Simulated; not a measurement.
# F6AgCr, r2SCAN +U with spin-orbit coupling: a self-consistent calculation at fixed positions

Program: an electronic-structure code (development build), plane waves with its own PAW datasets. The cell is a known structure type with other elements put in, at an estimated volume. It was generated, and needn't be a real material.

## Input

Lengths are in Å, energies in eV and positions fractional. Keys for the starting density, mixing and convergence are left out.

```yaml
crystal:
  lattice:
    - [4.97562, 0.0, 0.0]
    - [-2.418061, 4.402066, 0.0]
    - [0.06579, -2.625251, 4.701081]
  atoms:
    - { symbol: F, position: [0.2508, 0.8537, 0.7367] }
    - { symbol: F, position: [0.7492, 0.1463, 0.2633] }
    - { symbol: F, position: [0.5758, 0.4399, 0.7232] }
    - { symbol: F, position: [0.4242, 0.5601, 0.2768] }
    - { symbol: F, position: [0.8644, 0.1243, 0.7376] }
    - { symbol: F, position: [0.1356, 0.8757, 0.2624] }
    - { symbol: Ag, position: [0.0, 0.0, 0.0] }
    - { symbol: Cr, position: [0.5, 0.0, 0.5], spin: 3, spin_axis: [0.01222, -0.48753, 0.87302] }
kpoints:
  mp_grid: { grid: [4, 5, 4], shift: [0.5, 0.0, 0.5] }
magnetization:
  noncollinear: true
  spin_orbit: true
scf:
  occupations: { method: fermi_dirac, width: 0.0901 }
hamiltonian:
  pseudopotentials: { kind: paw_fr }
  xc: r2scan
  hubbard:
    projectors: all-electron-ortho-atomic
    sites: [{ species: Cr, l: d, u_eff: 1.39 }]
basis:
  ecutwfc: 500
```

## Result

- Free energy: -15835.1144 eV per cell, -1979.3893 eV per atom (its zero depends on the PAW datasets)
- Energy extrapolated to zero smearing: -15835.0914 eV per cell
- Valence electrons: 75
- k-points at the start of the run: 40
- Spin: spinor wavefunctions
- Total spin moment of the cell: about (0.0, -0.5, 0.9) μB

Electrons near each atom are the smooth valence density's integral over a sphere (radii in Å: F 0.96, Ag 1.40, Cr 1.40). The spheres may overlap, only waves up to 11 Å⁻¹ are summed, and the values aren't ionic charges. The spin moments are the program's own, under a smooth weight round each atom that overlaps its neighbours', so an atom can show some of a neighbour's spin and they needn't add up to the total.

| Atom | Electrons | Spin moment (x, y, z), μB |
|---|---|---|
| F 1 | 6.75 | 0.00, -0.01, 0.02 |
| F 2 | 6.75 | 0.00, -0.01, 0.02 |
| F 3 | 6.71 | 0.00, -0.03, 0.06 |
| F 4 | 6.71 | 0.00, -0.03, 0.06 |
| F 5 | 6.75 | 0.00, 0.00, 0.00 |
| F 6 | 6.75 | 0.00, 0.00, 0.00 |
| Ag 7 | 18.15 | -0.01, 0.35, -0.63 |
| Cr 8 | 14.50 | 0.02, -1.02, 1.82 |

Eigenvalues of the Hubbard occupation matrices (spin and orbital together):

- Cr 8 3d: 0.11 0.12 0.14 0.24 0.26 0.27 0.32 0.58 0.94 0.96

Long-wave Fourier components of the smooth valence density, as its integral over the cell times exp(-iG·r), in electrons:

| h k l | d, Å | Re | Im |
|---|---|---|---|
| 0 0 1 | 4.701 | 0.12 | 0.00 |
| 1 0 0 | 4.224 | 1.19 | 0.00 |
| 1 -1 0 | 4.129 | 1.61 | 0.00 |
| 0 1 -1 | 4.118 | 1.37 | 0.00 |
| 0 1 0 | 3.843 | 29.3 | 0.00 |
| 1 -1 1 | 3.652 | 27.7 | 0.00 |
| 1 0 -1 | 3.621 | 27.5 | 0.00 |
| 1 0 1 | 2.814 | 19.5 | 0.00 |
| 1 -1 -1 | 2.744 | 16.2 | 0.00 |
| 0 1 -2 | 2.666 | 16.5 | 0.00 |
| 1 1 -1 | 2.539 | 9.75 | 0.00 |
| 1 -2 1 | 2.508 | 2.61 | 0.00 |
| 2 -1 0 | 2.487 | 2.99 | 0.00 |
| 0 1 1 | 2.448 | 5.79 | 0.00 |

This state isn't known to be the ground state.
